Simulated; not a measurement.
# TeO2Tb2, PBE: a self-consistent calculation at fixed positions

Program: an electronic-structure code (development build), plane waves with its own PAW datasets. The cell is strained, with displaced atoms. It was generated, and needn't be a real material.

## Input

Lengths are in Å, energies in eV and positions fractional. Keys for the starting density, mixing and convergence are left out.

```yaml
crystal:
  lattice:
    - [0.023598, 3.864409, -0.044053]
    - [4.056495, 0.023598, 0.198957]
    - [1.725516, 2.013646, -5.824267]
  atoms:
    - { symbol: Te, position: [0.028305, 0.002486, 0.988919] }
    - { symbol: O, position: [0.215219, 0.728972, 0.517125] }
    - { symbol: O, position: [0.755915, 0.226145, 0.50949] }
    - { symbol: Tb, position: [0.361973, 0.309339, 0.326311] }
    - { symbol: Tb, position: [0.692094, 0.641623, 0.701062] }
kpoints:
  mp_grid: { grid: [5, 5, 3], shift: [0.5, 0.5, 0.5] }
magnetization:
  spin_polarized: false
scf:
  occupations: { method: fermi_dirac }
  lower_state_search: "off"
hamiltonian:
  pseudopotentials: { kind: paw }
  xc: pbe
basis:
  ecutwfc: 420
```

## Result

- Free energy: -28000.0202 eV per cell, -5600.0040 eV per atom (its zero depends on the PAW datasets)
- Energy extrapolated to zero smearing: -27999.2958 eV per cell
- Valence electrons: 66
- k-points at the start of the run: 38
- Spin: not polarised

Electrons near each atom are the smooth valence density's integral over a sphere (radii in Å: Te 1.40, O 0.95, Tb 1.40). The spheres may overlap, only waves up to 11 Å⁻¹ are summed, and the values aren't ionic charges.

| Atom | Electrons |
|---|---|
| Te 1 | 14.21 |
| O 2 | 5.75 |
| O 3 | 5.70 |
| Tb 4 | 16.99 |
| Tb 5 | 17.17 |

Long-wave Fourier components of the smooth valence density, as its integral over the cell times exp(-iG·r), in electrons:

| h k l | d, Å | Re | Im |
|---|---|---|---|
| 0 0 1 | 5.878 | -9.98 | 2.98 |
| 0 1 0 | 3.947 | -2.10 | -2.32 |
| 0 1 1 | 3.706 | -5.41 | -0.54 |
| 1 0 1 | 3.697 | -5.52 | 2.83 |
| 1 0 0 | 3.644 | -1.18 | 0.48 |
| 0 1 -1 | 2.969 | 31.7 | 4.72 |
| 0 0 2 | 2.939 | 1.95 | 2.60 |
| 1 1 1 | 2.812 | 22.0 | -4.59 |
| 1 0 2 | 2.785 | 29.5 | -7.52 |
| 1 -1 0 | 2.773 | 20.8 | -7.92 |
| 1 0 -1 | 2.719 | 28.2 | -4.08 |
| 0 1 2 | 2.679 | 29.3 | 0.64 |
| 1 -1 1 | 2.597 | 8.76 | 1.37 |
| 1 1 0 | 2.591 | 5.81 | 0.47 |

This state isn't known to be the ground state.
